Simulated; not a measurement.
# S, PBE: a self-consistent calculation at fixed positions

Program: an electronic-structure code (development build), plane waves with its own PAW datasets. The system is an isolated atom, molecule or cluster in a periodic box.

## Input

Lengths are in Å, energies in eV and positions fractional. Keys for the starting density, mixing and convergence are left out.

```yaml
crystal:
  lattice:
    - [11.536835, 0.0, 0.0]
    - [0.0, 10.400836, 0.0]
    - [0.0, 0.0, 8.512816]
  atoms:
    - { symbol: S, position: [0.688281, 0.198059, 0.110013] }
kpoints:
  mp_grid: { grid: [1, 1, 1], shift: [0.0, 0.0, 0.0] }
magnetization:
  spin_polarized: false
scf:
  occupations: { method: methfessel_paxton, width: 0.0742 }
  lower_state_search: "off"
hamiltonian:
  pseudopotentials: { kind: paw }
  xc: pbe
basis:
  ecutwfc: 420
```

## Result

- Free energy: -898.0236 eV per cell, -898.0236 eV per atom (its zero depends on the PAW datasets)
- Energy extrapolated to zero smearing: -898.0097 eV per cell
- Valence electrons: 6
- k-points at the start of the run: 1
- Spin: not polarised

Electrons near each atom are the smooth valence density's integral over a sphere (radii in Å: S 1.32). The spheres may overlap, only waves up to 11 Å⁻¹ are summed, and the values aren't ionic charges.

| Atom | Electrons |
|---|---|
| S 1 | 4.69 |

Long-wave Fourier components of the smooth valence density, as its integral over the cell times exp(-iG·r), in electrons:

| h k l | d, Å | Re | Im |
|---|---|---|---|
| 1 0 0 | 11.537 | -2.13 | 5.22 |
| 0 1 0 | 10.401 | 1.78 | -5.26 |
| 0 0 1 | 8.513 | 4.12 | -3.41 |
| 1 1 0 | 7.725 | 3.95 | 3.42 |
| 1 -1 0 | 7.725 | -5.21 | -0.32 |
| 1 0 1 | 6.850 | 1.50 | 4.80 |
| 1 0 -1 | 6.850 | -4.43 | 2.38 |
| 0 1 1 | 6.588 | -1.77 | -4.63 |
| 0 1 -1 | 6.588 | 4.22 | -2.61 |
| 2 0 0 | 5.768 | -3.34 | -3.28 |
| 1 1 1 | 5.721 | 4.66 | 0.11 |
| 1 1 -1 | 5.721 | 0.77 | 4.60 |
| 1 -1 1 | 5.721 | -3.77 | 2.75 |
| 1 -1 -1 | 5.721 | -3.40 | -3.19 |

This state isn't known to be the ground state.
